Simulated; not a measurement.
# Zr4Sb4H3Br3, a composed functional: a self-consistent calculation at fixed positions

Program: an electronic-structure code (development build), plane waves with its own PAW datasets. The cell is a stack of two films. It was generated, and needn't be a real material.

## Input

Lengths are in Å, energies in eV and positions fractional. Keys for the starting density, mixing and convergence are left out.

```yaml
crystal:
  lattice:
    - [3.759654, -0.051008, -0.023816]
    - [-0.021547, 3.749066, 0.082238]
    - [-0.148087, 0.512546, 23.659937]
  atoms:
    - { symbol: Zr, position: [0.265604, 0.361223, 0.036927] }
    - { symbol: Zr, position: [0.261497, 0.373541, 0.182971] }
    - { symbol: Zr, position: [0.266094, 0.376518, 0.325918] }
    - { symbol: Zr, position: [0.258807, 0.376476, 0.472829] }
    - { symbol: Sb, position: [0.75745, 0.875393, 0.106965] }
    - { symbol: Sb, position: [0.75406, 0.866198, 0.25598] }
    - { symbol: Sb, position: [0.762982, 0.874969, 0.401656] }
    - { symbol: Sb, position: [0.769011, 0.874964, 0.548738] }
    - { symbol: H, position: [0.653284, 0.081, 0.659922] }
    - { symbol: H, position: [0.137133, 0.568341, 0.793978] }
    - { symbol: H, position: [0.652976, 0.060691, 0.928049] }
    - { symbol: Br, position: [0.145164, 0.574909, 0.659111] }
    - { symbol: Br, position: [0.647077, 0.071432, 0.793867] }
    - { symbol: Br, position: [0.148145, 0.57368, 0.929381] }
kpoints:
  mp_grid: { grid: [5, 5, 1], shift: [0.5, 0.5, 0.5] }
magnetization:
  spin_polarized: false
scf:
  occupations: { method: cold, width: 0.2907 }
  lower_state_search: "off"
hamiltonian:
  pseudopotentials: { kind: paw }
  xc: { exchange: r2scan, correlation: pbe }
basis:
  ecutwfc: 500
```

## Result

- Free energy: -51195.6049 eV per cell, -3656.8289 eV per atom (its zero depends on the PAW datasets)
- Energy extrapolated to zero smearing: -51195.5947 eV per cell
- Valence electrons: 132
- k-points at the start of the run: 13
- Spin: not polarised

Electrons near each atom are the smooth valence density's integral over a sphere (radii in Å: Zr 1.40, Sb 1.40, H 0.66, Br 1.40). The spheres may overlap, only waves up to 11 Å⁻¹ are summed, and the values aren't ionic charges.

| Atom | Electrons |
|---|---|
| Zr 1 | 9.75 |
| Zr 2 | 9.84 |
| Zr 3 | 9.87 |
| Zr 4 | 9.81 |
| Sb 5 | 13.22 |
| Sb 6 | 13.24 |
| Sb 7 | 13.19 |
| Sb 8 | 12.92 |
| H 9 | 0.38 |
| H 10 | 0.34 |
| H 11 | 0.43 |
| Br 12 | 5.90 |
| Br 13 | 5.85 |
| Br 14 | 6.00 |

Long-wave Fourier components of the smooth valence density, as its integral over the cell times exp(-iG·r), in electrons:

| h k l | d, Å | Re | Im |
|---|---|---|---|
| 0 0 1 | 23.642 | -10.9 | -36.5 |
| 0 0 2 | 11.821 | 7.12 | -5.11 |
| 0 0 3 | 7.881 | -6.13 | -5.25 |
| 0 0 4 | 5.910 | 1.69 | -7.21 |
| 0 0 5 | 4.728 | -2.93 | -1.54 |
| 0 0 6 | 3.940 | -9.84 | -0.13 |
| 1 0 0 | 3.759 | 2.46 | 10.1 |
| 0 1 0 | 3.746 | 6.10 | 10.4 |
| 0 1 1 | 3.725 | -4.17 | -10.6 |
| 1 0 -1 | 3.719 | -6.04 | -11.4 |
| 1 0 1 | 3.705 | 2.95 | -8.78 |
| 0 1 -1 | 3.675 | -9.23 | -4.25 |
| 0 1 2 | 3.616 | 1.68 | -1.33 |
| 1 0 -2 | 3.595 | -0.41 | -1.35 |

This state isn't known to be the ground state.
